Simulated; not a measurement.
# Yb3YCd4K4, r2SCAN +U: a self-consistent calculation at fixed positions

Program: an electronic-structure code (development build), plane waves with its own PAW datasets. The cell is a crystal's, with a point defect. It was generated, and needn't be a real material.

## Input

Lengths are in Å, energies in eV and positions fractional. Keys for the starting density, mixing and convergence are left out.

```yaml
crystal:
  lattice:
    - [8.083862, -0.007843, -0.054033]
    - [-0.004641, 4.844561, 0.01768]
    - [-0.064679, 0.035765, 9.629833]
  atoms:
    - { symbol: Yb, position: [0.057694, 0.244234, 0.70093] }
    - { symbol: Yb, position: [0.440876, 0.765707, 0.176932] }
    - { symbol: Yb, position: [0.554635, 0.259159, 0.825068] }
    - { symbol: "Y", position: [0.954622, 0.763761, 0.315803] }
    - { symbol: Cd, position: [0.159378, 0.235658, 0.058654] }
    - { symbol: Cd, position: [0.35515, 0.713006, 0.537163] }
    - { symbol: Cd, position: [0.644864, 0.228957, 0.443906] }
    - { symbol: Cd, position: [0.879559, 0.777642, 0.945329] }
    - { symbol: K, position: [0.250769, 0.211789, 0.359135] }
    - { symbol: K, position: [0.251882, 0.761595, 0.857544] }
    - { symbol: K, position: [0.75606, 0.268003, 0.122676] }
    - { symbol: K, position: [0.766718, 0.725396, 0.643216] }
kpoints:
  mp_grid: { grid: [3, 4, 2], shift: [0.0, 0.0, 0.0] }
magnetization:
  spin_polarized: false
scf:
  occupations: { method: fermi_dirac }
hamiltonian:
  pseudopotentials: { kind: paw }
  xc: r2scan
  hubbard:
    projectors: atomic
    sites: [{ species: Yb, l: f, u: 5.99, j: 0.82 }]
basis:
  ecutwfc: 500
```

## Result

- Free energy: -84514.4286 eV per cell, -7042.8691 eV per atom (its zero depends on the PAW datasets)
- Energy extrapolated to zero smearing: -84514.2720 eV per cell
- Valence electrons: 199
- k-points at the start of the run: 14
- Spin: not polarised

Electrons near each atom are the smooth valence density's integral over a sphere (radii in Å: Yb 1.40, Y 1.40, Cd 1.40, K 1.40). The spheres may overlap, only waves up to 11 Å⁻¹ are summed, and the values aren't ionic charges.

| Atom | Electrons |
|---|---|
| Yb 1 | 22.03 |
| Yb 2 | 22.02 |
| Yb 3 | 22.02 |
| Y 4 | 8.70 |
| Cd 5 | 18.74 |
| Cd 6 | 18.70 |
| Cd 7 | 18.69 |
| Cd 8 | 18.74 |
| K 9 | 7.99 |
| K 10 | 7.97 |
| K 11 | 7.96 |
| K 12 | 7.95 |

Eigenvalues of the Hubbard occupation matrices (for one spin):

- Yb 1 4f: 1.00 1.00 1.00 1.00 1.00 1.00 1.00
- Yb 2 4f: 1.00 1.00 1.00 1.00 1.00 1.00 1.00
- Yb 3 4f: 1.00 1.00 1.00 1.00 1.00 1.00 1.00

Long-wave Fourier components of the smooth valence density, as its integral over the cell times exp(-iG·r), in electrons:

| h k l | d, Å | Re | Im |
|---|---|---|---|
| 0 0 1 | 9.629 | 9.60 | 10.6 |
| 1 0 0 | 8.083 | -10.0 | -8.83 |
| 1 0 -1 | 6.232 | 20.7 | -13.9 |
| 1 0 1 | 6.151 | 8.85 | 13.8 |
| 0 1 0 | 4.845 | 5.33 | -12.9 |
| 0 0 2 | 4.814 | 3.79 | -3.06 |
| 0 1 1 | 4.340 | 24.9 | -2.99 |
| 0 1 -1 | 4.315 | -15.0 | 6.81 |
| 1 0 -2 | 4.161 | 22.7 | 10.1 |
| 1 -1 0 | 4.159 | -1.27 | 8.18 |
| 1 1 0 | 4.152 | 9.54 | -7.07 |
| 1 0 2 | 4.112 | -20.1 | -4.31 |
| 2 0 0 | 4.042 | 10.3 | -4.70 |
| 1 -1 -1 | 3.836 | 12.9 | -17.5 |

This state isn't known to be the ground state.
